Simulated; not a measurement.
# Co9Yb3, PBE: a self-consistent calculation at fixed positions

Program: an electronic-structure code (development build), plane waves with its own PAW datasets. The cell is a known structure type with other elements put in, then strained and with its atoms displaced. It was generated, and needn't be a real material.

## Input

Lengths are in Å, energies in eV and positions fractional. Keys for the starting density, mixing and convergence are left out.

```yaml
crystal:
  lattice:
    - [4.817075, 0.064796, -0.04084]
    - [-2.352422, 4.303837, 0.035564]
    - [-0.103677, -2.862446, 8.138063]
  atoms:
    - { symbol: Co, position: [0.503621, 0.003372, 0.502481] }
    - { symbol: Co, position: [0.342086, 0.674185, 0.001058] }
    - { symbol: Co, position: [0.66479, 0.329323, 0.007117] }
    - { symbol: Yb, position: [0.994068, 0.999896, 0.000611] }
    - { symbol: Co, position: [0.580099, 0.654691, 0.243807] }
    - { symbol: Co, position: [0.593373, 0.163758, 0.246376] }
    - { symbol: Co, position: [0.082346, 0.680339, 0.252651] }
    - { symbol: Co, position: [0.422097, 0.338689, 0.757556] }
    - { symbol: Co, position: [0.93258, 0.340958, 0.757599] }
    - { symbol: Co, position: [0.430585, 0.849758, 0.750889] }
    - { symbol: Yb, position: [0.153041, 0.290804, 0.422703] }
    - { symbol: Yb, position: [0.859832, 0.700068, 0.575805] }
kpoints:
  mp_grid: { grid: [4, 5, 3], shift: [0.5, 0.5, 0.0] }
magnetization:
  spin_polarized: false
scf:
  occupations: { method: fermi_dirac }
  lower_state_search: "off"
hamiltonian:
  pseudopotentials: { kind: paw }
  xc: pbe
basis:
  ecutwfc: 420
```

## Result

- Free energy: -87520.1883 eV per cell, -7293.3490 eV per atom (its zero depends on the PAW datasets)
- Energy extrapolated to zero smearing: -87519.5947 eV per cell
- Valence electrons: 225
- k-points at the start of the run: 30
- Spin: not polarised

Electrons near each atom are the smooth valence density's integral over a sphere (radii in Å: Co 1.39, Yb 1.40). The spheres may overlap, only waves up to 11 Å⁻¹ are summed, and the values aren't ionic charges.

| Atom | Electrons |
|---|---|
| Co 1 | 16.89 |
| Co 2 | 16.84 |
| Co 3 | 16.86 |
| Yb 4 | 22.14 |
| Co 5 | 16.93 |
| Co 6 | 16.92 |
| Co 7 | 16.92 |
| Co 8 | 16.92 |
| Co 9 | 16.89 |
| Co 10 | 16.91 |
| Yb 11 | 22.22 |
| Yb 12 | 22.20 |

Long-wave Fourier components of the smooth valence density, as the integral over the cell of the density times exp(-iG·r), in electrons:

| h k l | d, Å | Re | Im |
|---|---|---|---|
| 0 0 1 | 8.147 | 1.16 | -0.87 |
| 0 1 -1 | 4.263 | -7.38 | -0.36 |
| 1 0 0 | 4.187 | -11.8 | 1.30 |
| 1 -1 0 | 4.116 | -11.0 | -1.04 |
| 0 1 0 | 4.095 | -4.40 | -0.52 |
| 0 0 2 | 4.074 | -1.82 | -0.26 |
| 1 0 -1 | 4.035 | -4.24 | 1.96 |
| 1 -1 1 | 3.919 | -2.51 | 1.34 |
| 0 1 -2 | 3.523 | -3.35 | 0.35 |
| 1 0 1 | 3.475 | -1.86 | 1.83 |
| 1 -1 -1 | 3.470 | 1.25 | 3.63 |
| 0 1 1 | 3.255 | 6.97 | -0.49 |
| 1 0 -2 | 3.229 | 0.09 | -1.70 |
| 1 -1 2 | 3.142 | 1.33 | 1.92 |

This state isn't known to be the ground state. Spin polarisation was switched off, and a magnetic state may lie much lower.
